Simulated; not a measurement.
# Cd2Br2O8, PBE with spin-orbit coupling: a self-consistent calculation at fixed positions

Program: an electronic-structure code (development build), plane waves with its own PAW datasets. The cell is a known structure type with other elements put in, at an estimated volume. It was generated, and needn't be a real material.

## Input

Lengths are in Å, energies in eV and positions fractional. Keys for the starting density, mixing and convergence are left out.

```yaml
crystal:
  lattice:
    - [0.0, 5.436686, 0.0]
    - [5.436686, 0.0, 0.0]
    - [2.718343, 2.718343, -5.885088]
  atoms:
    - { symbol: Cd, position: [0.375, 0.125, 0.75] }
    - { symbol: Cd, position: [0.625, 0.875, 0.25] }
    - { symbol: Br, position: [0.875, 0.625, 0.75] }
    - { symbol: Br, position: [0.125, 0.375, 0.25] }
    - { symbol: O, position: [0.9405, 0.2624, 0.9284] }
    - { symbol: O, position: [0.7624, 0.1311, 0.4284] }
    - { symbol: O, position: [0.6311, 0.8092, 0.9284] }
    - { symbol: O, position: [0.3092, 0.4405, 0.4284] }
    - { symbol: O, position: [0.0595, 0.7376, 0.0716] }
    - { symbol: O, position: [0.2376, 0.8689, 0.5716] }
    - { symbol: O, position: [0.3689, 0.1908, 0.0716] }
    - { symbol: O, position: [0.6908, 0.5595, 0.5716] }
kpoints:
  mp_grid: { grid: [4, 4, 3], shift: [0.0, 0.0, 0.5] }
magnetization:
  noncollinear: true
  spin_orbit: true
scf:
  occupations: { method: fermi_dirac, width: 0.0177 }
hamiltonian:
  pseudopotentials: { kind: paw_fr }
  xc: pbe
basis:
  ecutwfc: 420
```

## Result

- Free energy: -26597.4559 eV per cell, -2216.4547 eV per atom (its zero depends on the PAW datasets)
- Energy extrapolated to zero smearing: -26597.4499 eV per cell
- Valence electrons: 102
- k-points at the start of the run: 26
- Spin: spinor wavefunctions, with every site's spin moment under 0.01 μB

Electrons near each atom are the smooth valence density's integral over a sphere (radii in Å: Cd 1.40, Br 1.40, O 0.95). The spheres may overlap, only waves up to 11 Å⁻¹ are summed, and the values aren't ionic charges.

| Atom | Electrons |
|---|---|
| Cd 1 | 18.46 |
| Cd 2 | 18.46 |
| Br 3 | 6.08 |
| Br 4 | 6.08 |
| O 5 | 5.42 |
| O 6 | 5.42 |
| O 7 | 5.42 |
| O 8 | 5.42 |
| O 9 | 5.42 |
| O 10 | 5.42 |
| O 11 | 5.42 |
| O 12 | 5.42 |

Long-wave Fourier components of the smooth valence density, as its integral over the cell times exp(-iG·r), in electrons:

| h k l | d, Å | Re | Im |
|---|---|---|---|
| 0 1 0 | 4.936 | 17.6 | 0.00 |
| 0 1 1 | 4.936 | 17.6 | 0.00 |
| 1 0 0 | 4.936 | -17.6 | 0.00 |
| 1 0 1 | 4.936 | 17.6 | 0.00 |
| 1 1 0 | 3.219 | -32.1 | 0.00 |
| 1 1 2 | 3.219 | 32.1 | 0.00 |
| 1 -1 1 | 3.219 | 32.1 | 0.00 |
| 1 -1 -1 | 3.219 | -32.1 | 0.00 |
| 0 1 2 | 3.182 | -7.40 | 0.00 |
| 0 1 -1 | 3.182 | -7.40 | 0.00 |
| 1 0 2 | 3.182 | 7.40 | 0.00 |
| 1 0 -1 | 3.182 | -7.40 | 0.00 |
| 0 0 2 | 2.942 | -9.85 | 0.00 |
| 0 2 1 | 2.718 | 7.52 | 0.00 |

A later search on this cell and these settings reached a state 7.3 meV per atom lower, so the state above isn't the ground state.
